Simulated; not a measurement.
# Cs2As2S8, r2SCAN: a self-consistent calculation at fixed positions

Program: an electronic-structure code (development build), plane waves with its own PAW datasets. The cell is a known structure type with other elements put in, then strained and with its atoms displaced. It was generated, and needn't be a real material.

## Input

Lengths are in Å, energies in eV and positions fractional. Keys for the starting density, mixing and convergence are left out.

```yaml
crystal:
  lattice:
    - [-0.066167, 6.238164, -0.06339]
    - [6.295256, -0.066167, -0.042606]
    - [3.163609, 3.158997, -7.068538]
  atoms:
    - { symbol: Cs, position: [0.498595, 0.497043, 0.004787] }
    - { symbol: Cs, position: [0.246639, 0.753788, 0.496119] }
    - { symbol: As, position: [0.995686, 0.998662, 0.991497] }
    - { symbol: As, position: [0.742681, 0.251359, 0.499597] }
    - { symbol: S, position: [0.222332, 0.276987, 0.847226] }
    - { symbol: S, position: [0.039701, 0.175572, 0.344283] }
    - { symbol: S, position: [0.932176, 0.881292, 0.840183] }
    - { symbol: S, position: [0.608781, 0.47602, 0.347513] }
    - { symbol: S, position: [0.530972, 0.961163, 0.655677] }
    - { symbol: S, position: [0.696212, 0.073478, 0.155969] }
    - { symbol: S, position: [0.812471, 0.368127, 0.661954] }
    - { symbol: S, position: [0.131134, 0.762427, 0.166437] }
kpoints:
  mp_grid: { grid: [3, 3, 3], shift: [0.5, 0.0, 0.0] }
magnetization:
  spin_polarized: false
scf:
  occupations: { method: methfessel_paxton, width: 0.1743 }
  lower_state_search: "off"
hamiltonian:
  pseudopotentials: { kind: paw }
  xc: r2scan
basis:
  ecutwfc: 500
```

## Result

- Free energy: -28341.4054 eV per cell, -2361.7838 eV per atom (its zero depends on the PAW datasets)
- Energy extrapolated to zero smearing: -28341.4017 eV per cell
- Valence electrons: 96
- k-points at the start of the run: 14
- Spin: not polarised

Electrons near each atom are the smooth valence density's integral over a sphere (radii in Å: Cs 1.40, As 1.40, S 1.32). The spheres may overlap, only waves up to 11 Å⁻¹ are summed, and the values aren't ionic charges.

| Atom | Electrons |
|---|---|
| Cs 1 | 6.79 |
| Cs 2 | 6.80 |
| As 3 | 15.94 |
| As 4 | 16.00 |
| S 5 | 5.74 |
| S 6 | 5.50 |
| S 7 | 5.85 |
| S 8 | 5.59 |
| S 9 | 5.72 |
| S 10 | 5.46 |
| S 11 | 5.60 |
| S 12 | 5.36 |

Long-wave Fourier components of the smooth valence density, as its integral over the cell times exp(-iG·r), in electrons:

| h k l | d, Å | Re | Im |
|---|---|---|---|
| 0 0 1 | 7.014 | -0.27 | 0.30 |
| 0 1 1 | 5.773 | 12.7 | 13.4 |
| 1 0 1 | 5.743 | 11.6 | -10.5 |
| 0 1 0 | 5.712 | 12.9 | -12.9 |
| 1 0 0 | 5.655 | 11.1 | 12.4 |
| 1 -1 0 | 4.478 | -0.05 | -0.38 |
| 1 1 1 | 4.383 | -0.08 | 0.74 |
| 1 -1 1 | 3.783 | 32.8 | 1.98 |
| 0 1 2 | 3.779 | 9.27 | -8.31 |
| 1 0 2 | 3.779 | 9.50 | 12.1 |
| 1 -1 -1 | 3.766 | 33.5 | -0.05 |
| 1 1 2 | 3.759 | 33.4 | 2.39 |
| 0 1 -1 | 3.728 | 9.11 | 8.00 |
| 1 0 -1 | 3.704 | 10.9 | -10.6 |

This state isn't known to be the ground state.
